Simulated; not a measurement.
# Be2Sb2, a composed functional: a self-consistent calculation at fixed positions

Program: an electronic-structure code (development build), plane waves with its own PAW datasets. The cell is a known structure type with other elements put in, then strained and with its atoms displaced. It was generated, and needn't be a real material.

## Input

Lengths are in Å, energies in eV and positions fractional. Keys for the starting density, mixing and convergence are left out.

```yaml
crystal:
  lattice:
    - [1.981902, 3.451111, 0.005963]
    - [-1.971318, 3.445, 0.004756]
    - [0.001598, 0.008196, 5.246642]
  atoms:
    - { symbol: Be, position: [0.003899, 0.008897, 0.985616] }
    - { symbol: Be, position: [0.966181, 0.974857, 0.515371] }
    - { symbol: Sb, position: [0.373685, 0.313993, 0.243136] }
    - { symbol: Sb, position: [0.669803, 0.700045, 0.753576] }
kpoints:
  mp_grid: { grid: [4, 4, 2], shift: [0, 0, 0] }
magnetization:
  spin_polarized: false
scf:
  occupations: { method: methfessel_paxton, width: 0.0102 }
hamiltonian:
  pseudopotentials: { kind: paw }
  xc: { preset: r2scan0, exx: 0.121 }
basis:
  ecutwfc: 500
```

## Result

The hybrid ran on the mesh above. Its free energy and density were then corrected to a 5×5×4 mesh, by adding the change that an r2SCAN run showed between the two meshes.

- Free energy: -13183.2204 eV per cell, -3295.8051 eV per atom (its zero depends on the PAW datasets)
- Valence electrons: 34
- k-points at the start of the run: 20
- Spin: not polarised

Electrons near each atom are the smooth valence density's integral over a sphere (radii in Å: Be 1.31, Sb 1.40). The spheres may overlap, only waves up to 11 Å⁻¹ are summed, and the values aren't ionic charges.

| Atom | Electrons |
|---|---|
| Be 1 | 1.83 |
| Be 2 | 1.86 |
| Sb 3 | 13.17 |
| Sb 4 | 13.23 |

Long-wave Fourier components of the smooth valence density, as its integral over the cell times exp(-iG·r), in electrons:

| h k l | d, Å | Re | Im |
|---|---|---|---|
| 0 0 1 | 5.247 | 0.80 | 0.25 |
| 1 1 0 | 3.448 | -9.07 | 2.17 |
| 1 0 0 | 3.434 | -10.2 | 1.77 |
| 0 1 0 | 3.425 | -5.43 | 0.38 |
| 1 1 1 | 2.886 | 14.0 | -2.53 |
| 1 1 -1 | 2.877 | -14.4 | 2.44 |
| 1 0 1 | 2.876 | -13.9 | 1.72 |
| 1 0 -1 | 2.871 | 13.3 | -2.18 |
| 0 1 1 | 2.869 | -16.2 | 0.53 |
| 0 1 -1 | 2.867 | 15.8 | -1.07 |
| 0 0 2 | 2.623 | -15.1 | -0.33 |
| 1 1 2 | 2.091 | 7.30 | -1.07 |
| 1 0 2 | 2.087 | 6.66 | -0.76 |
| 1 1 -2 | 2.085 | 5.82 | -1.15 |

This state isn't known to be the ground state.
